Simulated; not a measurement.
# Fe4Sb4S4, a composed functional: a self-consistent calculation at fixed positions

Program: an electronic-structure code (development build), plane waves with its own PAW datasets. The cell is a slab in vacuum. It was generated, and needn't be a real material.

## Input

Lengths are in Å, energies in eV and positions fractional. Keys for the starting density, mixing and convergence are left out.

```yaml
crystal:
  lattice:
    - [5.669994, 0.0, 0.0]
    - [2.262606, -8.062, 0.0]
    - [0.0, 0.0, 16.843897]
  atoms:
    - { symbol: Fe, position: [0.271779, 0.933379, 0.038228] }
    - { symbol: Fe, position: [0.61673, 0.723961, 0.139481] }
    - { symbol: Fe, position: [0.685091, 0.199489, 0.149006] }
    - { symbol: Fe, position: [0.190362, 0.456354, 0.026673] }
    - { symbol: Sb, position: [0.2902, 0.188628, 0.095765] }
    - { symbol: Sb, position: [0.577156, 0.470997, 0.083646] }
    - { symbol: Sb, position: [0.835738, 0.05129, 0.036347] }
    - { symbol: Sb, position: [0.046857, 0.596725, 0.141233] }
    - { symbol: S, position: [0.038778, 0.227769, 0.194162] }
    - { symbol: S, position: [0.686155, 0.948384, 0.21113] }
    - { symbol: S, position: [0.652193, 0.837866, 0.025066] }
    - { symbol: S, position: [0.230673, 0.82094, 0.154916] }
kpoints:
  mp_grid: { grid: [4, 3, 1], shift: [0.5, 0.0, 0.0] }
magnetization:
  spin_polarized: false
scf:
  occupations: { method: gaussian, width: 0.1461 }
  lower_state_search: "off"
hamiltonian:
  pseudopotentials: { kind: paw }
  xc: { exchange: { pbe: 0.54, slater: 0.46 }, correlation: lda }
basis:
  ecutwfc: 420
```

## Result

- Free energy: -47237.8038 eV per cell, -3936.4837 eV per atom (its zero depends on the PAW datasets)
- Energy extrapolated to zero smearing: -47237.7318 eV per cell
- Valence electrons: 148
- k-points at the start of the run: 6
- Spin: not polarised

Electrons near each atom are the smooth valence density's integral over a sphere (radii in Å: Fe 1.40, Sb 1.40, S 1.32). The spheres may overlap, only waves up to 11 Å⁻¹ are summed, and the values aren't ionic charges.

| Atom | Electrons |
|---|---|
| Fe 1 | 16.25 |
| Fe 2 | 16.40 |
| Fe 3 | 16.27 |
| Fe 4 | 15.84 |
| Sb 5 | 13.65 |
| Sb 6 | 13.35 |
| Sb 7 | 13.44 |
| Sb 8 | 13.40 |
| S 9 | 5.55 |
| S 10 | 5.18 |
| S 11 | 5.69 |
| S 12 | 5.54 |

Long-wave Fourier components of the smooth valence density, as the integral over the cell of the density times exp(-iG·r), in electrons:

| h k l | d, Å | Re | Im |
|---|---|---|---|
| 0 0 1 | 16.844 | 111 | -78.6 |
| 0 0 2 | 8.422 | 36.2 | -98.7 |
| 0 1 0 | 8.062 | 6.01 | -3.31 |
| 0 1 1 | 7.272 | 2.55 | -4.21 |
| 0 1 -1 | 7.272 | 5.23 | -1.96 |
| 0 1 2 | 5.824 | 0.64 | -0.26 |
| 0 1 -2 | 5.824 | 5.58 | -5.39 |
| 0 0 3 | 5.615 | -14.8 | -64.2 |
| 1 0 0 | 5.459 | -8.32 | -1.49 |
| 1 1 0 | 5.223 | -4.15 | 4.47 |
| 1 0 1 | 5.193 | 1.36 | -1.49 |
| 1 0 -1 | 5.193 | -14.3 | -14.2 |
| 1 1 1 | 4.988 | -0.43 | 6.36 |
| 1 1 -1 | 4.988 | -3.03 | 0.11 |

This state isn't known to be the ground state. Spin polarisation was switched off, and a magnetic state may lie much lower.
